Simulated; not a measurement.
# Br2Co2Nb8, PBE with spin-orbit coupling: a self-consistent calculation at fixed positions

Program: an electronic-structure code (development build), plane waves with its own PAW datasets. The cell is a known structure type with other elements put in, at an estimated volume. It was generated, and needn't be a real material.

## Input

Lengths are in Å, energies in eV and positions fractional. Keys for the starting density, mixing and convergence are left out.

```yaml
crystal:
  lattice:
    - [6.325812, 0.0, 0.0]
    - [0.0, 6.325812, 0.0]
    - [0.0, 0.0, 5.165701]
  atoms:
    - { symbol: Br, position: [0.5, 0.5, 0.25] }
    - { symbol: Br, position: [0.5, 0.5, 0.75] }
    - { symbol: Co, position: [0.0, 0.0, 0.25] }
    - { symbol: Co, position: [0.0, 0.0, 0.75] }
    - { symbol: Nb, position: [0.162, 0.662, 0.0] }
    - { symbol: Nb, position: [0.338, 0.162, 0.0] }
    - { symbol: Nb, position: [0.838, 0.338, 0.0] }
    - { symbol: Nb, position: [0.662, 0.838, 0.0] }
    - { symbol: Nb, position: [0.162, 0.338, 0.5] }
    - { symbol: Nb, position: [0.338, 0.838, 0.5] }
    - { symbol: Nb, position: [0.838, 0.662, 0.5] }
    - { symbol: Nb, position: [0.662, 0.162, 0.5] }
kpoints:
  mp_grid: { grid: [3, 3, 4], shift: [0.0, 0.0, 0.5] }
magnetization:
  noncollinear: true
  spin_orbit: true
scf:
  occupations: { method: cold, width: 0.2121 }
hamiltonian:
  pseudopotentials: { kind: paw_fr }
  xc: pbe
basis:
  ecutwfc: 420
```

## Result

- Free energy: -52242.9564 eV per cell, -4353.5797 eV per atom (its zero depends on the PAW datasets)
- Energy extrapolated to zero smearing: -52242.9694 eV per cell
- Valence electrons: 152
- k-points at the start of the run: 6
- Spin: spinor wavefunctions, with every site's spin moment under 0.01 μB

Electrons near each atom are the smooth valence density's integral over a sphere (radii in Å: Br 1.40, Co 1.39, Nb 1.40). The spheres may overlap, only waves up to 11 Å⁻¹ are summed, and the values aren't ionic charges.

| Atom | Electrons |
|---|---|
| Br 1 | 6.73 |
| Br 2 | 6.73 |
| Co 3 | 16.96 |
| Co 4 | 16.96 |
| Nb 5 | 11.30 |
| Nb 6 | 11.30 |
| Nb 7 | 11.30 |
| Nb 8 | 11.30 |
| Nb 9 | 11.30 |
| Nb 10 | 11.30 |
| Nb 11 | 11.30 |
| Nb 12 | 11.30 |

Long-wave Fourier components of the smooth valence density, as its integral over the cell times exp(-iG·r), in electrons:

| h k l | d, Å | Re | Im |
|---|---|---|---|
| 0 1 0 | 6.326 | 20.5 | 0.00 |
| 1 0 0 | 6.326 | 20.5 | 0.00 |
| 1 1 0 | 4.473 | 17.5 | 0.00 |
| 1 -1 0 | 4.473 | 17.5 | 0.00 |
| 0 2 0 | 3.163 | 6.28 | 0.00 |
| 2 0 0 | 3.163 | 6.28 | 0.00 |
| 1 2 0 | 2.829 | 19.4 | 0.00 |
| 1 -2 0 | 2.829 | 19.4 | 0.00 |
| 2 1 0 | 2.829 | 19.4 | 0.00 |
| 2 -1 0 | 2.829 | 19.4 | 0.00 |
| 0 0 2 | 2.583 | 17.7 | 0.00 |
| 1 2 1 | 2.481 | -32.1 | 0.00 |
| 1 2 -1 | 2.481 | -32.1 | 0.00 |
| 1 -2 1 | 2.481 | 32.1 | 0.00 |

This state isn't known to be the ground state.
